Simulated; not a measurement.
# Br6C2H2, PBE: a self-consistent calculation at fixed positions

Program: an electronic-structure code (development build), plane waves with its own PAW datasets. The cell is strained, with displaced atoms. It was generated, and needn't be a real material.

## Input

Lengths are in Å, energies in eV and positions fractional. Keys for the starting density, mixing and convergence are left out.

```yaml
crystal:
  lattice:
    - [6.221008, 0.076726, 0.03714]
    - [-3.044057, 5.570427, -0.097994]
    - [0.042077, -0.103903, 6.927548]
  atoms:
    - { symbol: Br, position: [0.702032, 0.6298, 0.008871] }
    - { symbol: Br, position: [0.056885, 0.692214, 0.506666] }
    - { symbol: Br, position: [0.375312, 0.066413, 0.002967] }
    - { symbol: Br, position: [0.31546, 0.353591, 0.49668] }
    - { symbol: Br, position: [0.940769, 0.304541, 0.9766] }
    - { symbol: Br, position: [0.624165, 0.931397, 0.511664] }
    - { symbol: C, position: [0.681381, 0.356464, 0.066492] }
    - { symbol: C, position: [0.337305, 0.662333, 0.574787] }
    - { symbol: H, position: [0.674902, 0.337956, 0.221092] }
    - { symbol: H, position: [0.32903, 0.662905, 0.713512] }
kpoints:
  mp_grid: { grid: [4, 3, 3], shift: [0.0, 0.0, 0.0] }
magnetization:
  spin_polarized: false
scf:
  occupations: { method: methfessel_paxton, width: 0.2458 }
  lower_state_search: "off"
hamiltonian:
  pseudopotentials: { kind: paw }
  xc: pbe
basis:
  ecutwfc: 420
```

## Result

- Free energy: -17231.1024 eV per cell, -1723.1102 eV per atom (its zero depends on the PAW datasets)
- Energy extrapolated to zero smearing: -17231.1024 eV per cell
- Valence electrons: 52
- k-points at the start of the run: 19
- Spin: not polarised

Electrons near each atom are the smooth valence density's integral over a sphere (radii in Å: Br 1.40, C 1.06, H 0.66). The spheres may overlap, only waves up to 11 Å⁻¹ are summed, and the values aren't ionic charges.

| Atom | Electrons |
|---|---|
| Br 1 | 6.44 |
| Br 2 | 6.21 |
| Br 3 | 6.16 |
| Br 4 | 6.14 |
| Br 5 | 6.24 |
| Br 6 | 6.26 |
| C 7 | 4.32 |
| C 8 | 4.28 |
| H 9 | 0.89 |
| H 10 | 1.07 |

Long-wave Fourier components of the smooth valence density, as its integral over the cell times exp(-iG·r), in electrons:

| h k l | d, Å | Re | Im |
|---|---|---|---|
| 0 0 1 | 6.925 | 0.00 | 1.13 |
| 0 1 0 | 5.606 | -5.50 | -0.15 |
| 1 0 0 | 5.496 | -5.18 | 0.39 |
| 1 -1 0 | 5.383 | -4.68 | -1.03 |
| 0 1 -1 | 4.421 | 2.49 | -10.3 |
| 1 0 -1 | 4.312 | -2.50 | 9.68 |
| 1 -1 1 | 4.302 | -4.67 | -10.7 |
| 1 0 1 | 4.298 | 3.81 | 10.7 |
| 0 1 1 | 4.296 | -3.36 | -9.63 |
| 1 -1 -1 | 4.199 | 3.85 | -8.47 |
| 0 0 2 | 3.462 | 22.5 | -4.93 |
| 1 1 0 | 3.238 | -3.17 | -0.65 |
| 1 -2 0 | 3.169 | -2.04 | 1.18 |
| 2 -1 0 | 3.110 | -1.98 | -0.32 |

This state isn't known to be the ground state.
